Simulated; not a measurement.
# O2S6Na6P2, r2SCAN: a self-consistent calculation at fixed positions

Program: an electronic-structure code (development build), plane waves with its own PAW datasets. The cell is a slab in vacuum. It was generated, and needn't be a real material.

## Input

Lengths are in Å, energies in eV and positions fractional. Keys for the starting density, mixing and convergence are left out.

```yaml
crystal:
  lattice:
    - [7.377641, 0.0, 0.0]
    - [-1.345791, -7.220662, 0.0]
    - [0.0, 0.0, 21.26937379]
  atoms:
    - { symbol: O, position: [0.194225, 0.779916, 0.60036435] }
    - { symbol: O, position: [0.806504, 0.197916, 0.46435489] }
    - { symbol: S, position: [0.370002, 0.610957, 0.42197708] }
    - { symbol: S, position: [0.623476, 0.365793, 0.55675761] }
    - { symbol: Na, position: [0.079063, 0.306115, 0.42670001] }
    - { symbol: Na, position: [0.917136, 0.67479, 0.56202181] }
    - { symbol: Na, position: [0.698036, 0.921645, 0.42651221] }
    - { symbol: Na, position: [0.314185, 0.065552, 0.55814935] }
    - { symbol: S, position: [0.951908, 0.679265, 0.43223913] }
    - { symbol: S, position: [0.046389, 0.292969, 0.56802865] }
    - { symbol: S, position: [0.308179, 0.04652, 0.43106233] }
    - { symbol: S, position: [0.689172, 0.939182, 0.56936041] }
    - { symbol: P, position: [0.205278, 0.78864, 0.39963565] }
    - { symbol: P, position: [0.785216, 0.192601, 0.53080436] }
    - { symbol: Na, position: [0.63673, 0.362632, 0.4144214] }
    - { symbol: Na, position: [0.361904, 0.619681, 0.54943186] }
kpoints:
  mp_grid: { grid: [3, 3, 1], shift: [0.5, 0.0, 0.0] }
magnetization:
  spin_polarized: false
scf:
  occupations: { method: fermi_dirac }
  lower_state_search: "off"
hamiltonian:
  pseudopotentials: { kind: paw }
  xc: r2scan
efield:
  axis: 3
  dipole_correction: true
basis:
  ecutwfc: 500
```

## Result

- Free energy: -17030.8210 eV per cell, -1064.4263 eV per atom (its zero depends on the PAW datasets)
- Energy extrapolated to zero smearing: -17030.6329 eV per cell
- Valence electrons: 112
- k-points at the start of the run: 5
- Spin: not polarised

Electrons near each atom are the smooth valence density's integral over a sphere (radii in Å: O 0.95, S 1.32, Na 1.40, P 1.39). The spheres may overlap, only waves up to 11 Å⁻¹ are summed, and the values aren't ionic charges.

| Atom | Electrons |
|---|---|
| O 1 | 5.41 |
| O 2 | 6.09 |
| S 3 | 5.54 |
| S 4 | 5.57 |
| Na 5 | 8.34 |
| Na 6 | 8.34 |
| Na 7 | 8.30 |
| Na 8 | 8.31 |
| S 9 | 5.49 |
| S 10 | 5.39 |
| S 11 | 5.48 |
| S 12 | 5.44 |
| P 13 | 5.34 |
| P 14 | 7.40 |
| Na 15 | 8.28 |
| Na 16 | 8.35 |

Long-wave Fourier components of the smooth valence density, as the integral over the cell of the density times exp(-iG·r), in electrons:

| h k l | d, Å | Re | Im |
|---|---|---|---|
| 0 0 1 | 21.269 | -100 | -3.42 |
| 0 0 2 | 10.635 | 69.1 | 4.80 |
| 1 0 0 | 7.253 | 2.85 | -0.13 |
| 0 1 0 | 7.221 | 0.99 | -0.15 |
| 0 0 3 | 7.090 | -28.4 | -3.21 |
| 1 0 1 | 6.865 | 0.93 | 0.30 |
| 1 0 -1 | 6.865 | -5.81 | -2.34 |
| 0 1 1 | 6.837 | -5.08 | 2.58 |
| 0 1 -1 | 6.837 | 3.21 | 0.23 |
| 1 0 2 | 5.992 | -5.04 | 1.94 |
| 1 0 -2 | 5.992 | 7.86 | 5.39 |
| 0 1 2 | 5.974 | 8.51 | -5.88 |
| 0 1 -2 | 5.974 | -6.86 | -2.75 |
| 1 -1 0 | 5.662 | -15.1 | 0.63 |

This state isn't known to be the ground state.
